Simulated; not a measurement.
# P3Ga, r2SCAN: a self-consistent calculation at fixed positions

Program: an electronic-structure code (development build), plane waves with its own PAW datasets. The cell is a known structure type with other elements put in, at an estimated volume. It was generated, and needn't be a real material.

## Input

Lengths are in Å, energies in eV and positions fractional. Keys for the starting density, mixing and convergence are left out.

```yaml
crystal:
  lattice:
    - [4.7054, 0.0, 0.0]
    - [0.0, 4.7054, 0.0]
    - [0.0, 0.0, 4.7054]
  atoms:
    - { symbol: P, position: [0.0, 0.5, 0.5] }
    - { symbol: P, position: [0.5, 0.0, 0.5] }
    - { symbol: P, position: [0.5, 0.5, 0.0] }
    - { symbol: Ga, position: [0.0, 0.0, 0.0] }
kpoints:
  mp_grid: { grid: [4, 4, 4], shift: [0.5, 0.5, 0.5] }
magnetization:
  spin_polarized: false
scf:
  occupations: { method: gaussian, width: 0.0695 }
  lower_state_search: "off"
hamiltonian:
  pseudopotentials: { kind: paw }
  xc: r2scan
basis:
  ecutwfc: 500
```

## Result

- Free energy: -6061.7621 eV per cell, -1515.4405 eV per atom (its zero depends on the PAW datasets)
- Energy extrapolated to zero smearing: -6061.7554 eV per cell
- Valence electrons: 28
- k-points at the start of the run: 4
- Spin: not polarised

Electrons near each atom are the smooth valence density's integral over a sphere (radii in Å: P 1.39, Ga 1.40). The spheres may overlap, only waves up to 11 Å⁻¹ are summed, and the values aren't ionic charges.

| Atom | Electrons |
|---|---|
| P 1 | 3.74 |
| P 2 | 3.74 |
| P 3 | 3.74 |
| Ga 4 | 11.48 |

Long-wave Fourier components of the smooth valence density, as its integral over the cell times exp(-iG·r), in electrons:

| h k l | d, Å | Re | Im |
|---|---|---|---|
| 0 0 1 | 4.705 | 7.66 | 0.00 |
| 0 1 0 | 4.705 | 7.66 | 0.00 |
| 1 0 0 | 4.705 | 7.66 | 0.00 |
| 0 1 1 | 3.327 | 7.45 | 0.00 |
| 0 1 -1 | 3.327 | 7.45 | 0.00 |
| 1 0 1 | 3.327 | 7.45 | 0.00 |
| 1 0 -1 | 3.327 | 7.45 | 0.00 |
| 1 1 0 | 3.327 | 7.45 | 0.00 |
| 1 -1 0 | 3.327 | 7.45 | 0.00 |
| 1 1 1 | 2.717 | 12.2 | 0.00 |
| 1 1 -1 | 2.717 | 12.2 | 0.00 |
| 1 -1 1 | 2.717 | 12.2 | 0.00 |
| 1 -1 -1 | 2.717 | 12.2 | 0.00 |
| 0 0 2 | 2.353 | 9.99 | 0.00 |

This state isn't known to be the ground state.
